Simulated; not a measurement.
# In8Ni2La2, PBE: a self-consistent calculation at fixed positions

Program: an electronic-structure code (development build), plane waves with its own PAW datasets. The cell is a slab in vacuum. It was generated, and needn't be a real material.

## Input

Lengths are in Å, energies in eV and positions fractional. Keys for the starting density, mixing and convergence are left out.

```yaml
crystal:
  lattice:
    - [4.506189, 0.0, 0.0]
    - [0.135947, -7.429765, 0.0]
    - [0.0, 0.0, 20.177539]
  atoms:
    - { symbol: In, position: [0.459126, 0.96422, 0.039152] }
    - { symbol: In, position: [0.556549, 0.485607, 0.038621] }
    - { symbol: Ni, position: [0.040602, 0.782392, 0.234516] }
    - { symbol: Ni, position: [0.551977, 0.267352, 0.269539] }
    - { symbol: In, position: [0.522834, 0.939517, 0.17916] }
    - { symbol: In, position: [0.054388, 0.437258, 0.304459] }
    - { symbol: In, position: [0.029812, 0.033414, 0.284578] }
    - { symbol: In, position: [0.485706, 0.565979, 0.198128] }
    - { symbol: La, position: [0.466207, 0.749361, 0.364859] }
    - { symbol: La, position: [0.006005, 0.266019, 0.121424] }
    - { symbol: In, position: [0.984155, 0.744025, 0.102868] }
    - { symbol: In, position: [0.556794, 0.232371, 0.381747] }
kpoints:
  mp_grid: { grid: [4, 3, 1], shift: [0.5, 0.5, 0.0] }
magnetization:
  spin_polarized: false
scf:
  occupations: { method: fermi_dirac }
  lower_state_search: "off"
hamiltonian:
  pseudopotentials: { kind: paw }
  xc: pbe
basis:
  ecutwfc: 420
```

## Result

- Free energy: -68961.3352 eV per cell, -5746.7779 eV per atom (its zero depends on the PAW datasets)
- Energy extrapolated to zero smearing: -68961.1974 eV per cell
- Valence electrons: 162
- k-points at the start of the run: 6
- Spin: not polarised

Electrons near each atom are the smooth valence density's integral over a sphere (radii in Å: In 1.40, Ni 1.38, La 1.40). The spheres may overlap, only waves up to 11 Å⁻¹ are summed, and the values aren't ionic charges.

| Atom | Electrons |
|---|---|
| In 1 | 11.41 |
| In 2 | 11.39 |
| Ni 3 | 17.88 |
| Ni 4 | 17.69 |
| In 5 | 11.57 |
| In 6 | 11.53 |
| In 7 | 11.78 |
| In 8 | 11.55 |
| La 9 | 8.13 |
| La 10 | 8.17 |
| In 11 | 11.49 |
| In 12 | 11.51 |

Long-wave Fourier components of the smooth valence density, as its integral over the cell times exp(-iG·r), in electrons:

| h k l | d, Å | Re | Im |
|---|---|---|---|
| 0 0 1 | 20.177 | 28.5 | -122 |
| 0 0 2 | 10.089 | -47.2 | -14.3 |
| 0 1 0 | 7.430 | 2.08 | 3.30 |
| 0 1 1 | 6.972 | 2.41 | 14.1 |
| 0 1 -1 | 6.972 | -0.82 | 18.4 |
| 0 0 3 | 6.726 | 18.8 | 9.89 |
| 0 1 2 | 5.982 | 20.8 | -1.30 |
| 0 1 -2 | 5.982 | -25.1 | 3.45 |
| 0 0 4 | 5.044 | 16.8 | -23.2 |
| 0 1 3 | 4.986 | -2.80 | -18.7 |
| 0 1 -3 | 4.986 | -5.33 | -22.0 |
| 1 0 0 | 4.505 | -18.3 | 0.18 |
| 1 0 1 | 4.397 | -5.48 | 5.31 |
| 1 0 -1 | 4.397 | -2.51 | -3.99 |

This state isn't known to be the ground state.
